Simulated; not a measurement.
# Se2CuSc, a composed functional: a self-consistent calculation at fixed positions

Program: an electronic-structure code (development build), plane waves with its own PAW datasets. The cell is a known structure type with other elements put in, then strained and with its atoms displaced. It was generated, and needn't be a real material.

## Input

Lengths are in Å, energies in eV and positions fractional. Keys for the starting density, mixing and convergence are left out.

```yaml
crystal:
  lattice:
    - [2.030703, 3.468626, -0.010355]
    - [-1.954291, 3.42451, 0.019116]
    - [-0.048137, 0.008263, 6.551251]
  atoms:
    - { symbol: Se, position: [0.343698, 0.341566, 0.781403] }
    - { symbol: Se, position: [0.628826, 0.66, 0.255424] }
    - { symbol: Cu, position: [0.312345, 0.336241, 0.416414], spin: 1.0 }
    - { symbol: Sc, position: [0.000932, 0.982781, 0.002205] }
kpoints:
  mp_grid: { grid: [3, 3, 2], shift: [0, 0, 0] }
magnetization:
  spin_polarized: true
scf:
  occupations: { method: fermi_dirac }
hamiltonian:
  pseudopotentials: { kind: paw }
  xc:
    exchange: pbe
    correlation: pbe
    exx: { coeff: 0.175, omega: 0.218 }
basis:
  ecutwfc: 420
```

## Result

The hybrid ran on the mesh above. Its free energy and density were then corrected to a 5×5×3 mesh, by adding the change that a PBE run showed between the two meshes.

- Free energy: -19705.3211 eV per cell, -4926.3303 eV per atom (its zero depends on the PAW datasets)
- Valence electrons: 62
- k-points at the start of the run: 10
- Spin: collinear, with every site's spin moment under 0.01 μB

Electrons near each atom are the smooth valence density's integral over a sphere (radii in Å: Se 1.40, Cu 1.40, Sc 1.40). The spheres may overlap, only waves up to 11 Å⁻¹ are summed, and the values aren't ionic charges.

| Atom | Electrons |
|---|---|
| Se 1 | 15.13 |
| Se 2 | 15.19 |
| Cu 3 | 18.44 |
| Sc 4 | 9.37 |

Long-wave Fourier components of the smooth valence density, as its integral over the cell times exp(-iG·r), in electrons:

| h k l | d, Å | Re | Im |
|---|---|---|---|
| 0 0 1 | 6.551 | -3.65 | -9.26 |
| 1 0 0 | 3.483 | -13.8 | -15.6 |
| 1 1 0 | 3.446 | -9.86 | 12.5 |
| 0 1 0 | 3.416 | -13.9 | -12.4 |
| 0 0 2 | 3.275 | -7.89 | 18.2 |
| 1 0 -1 | 3.090 | 0.01 | 5.30 |
| 1 0 1 | 3.061 | 20.3 | 14.0 |
| 1 1 1 | 3.053 | -1.64 | -4.55 |
| 0 1 1 | 3.047 | 23.8 | 13.2 |
| 1 1 -1 | 3.046 | 27.7 | -9.92 |
| 0 1 -1 | 3.012 | -0.22 | 5.68 |
| 1 0 -2 | 2.400 | 0.65 | 1.24 |
| 0 1 2 | 2.381 | 23.3 | -13.8 |
| 1 1 2 | 2.377 | -5.06 | -1.55 |

This state isn't known to be the ground state.
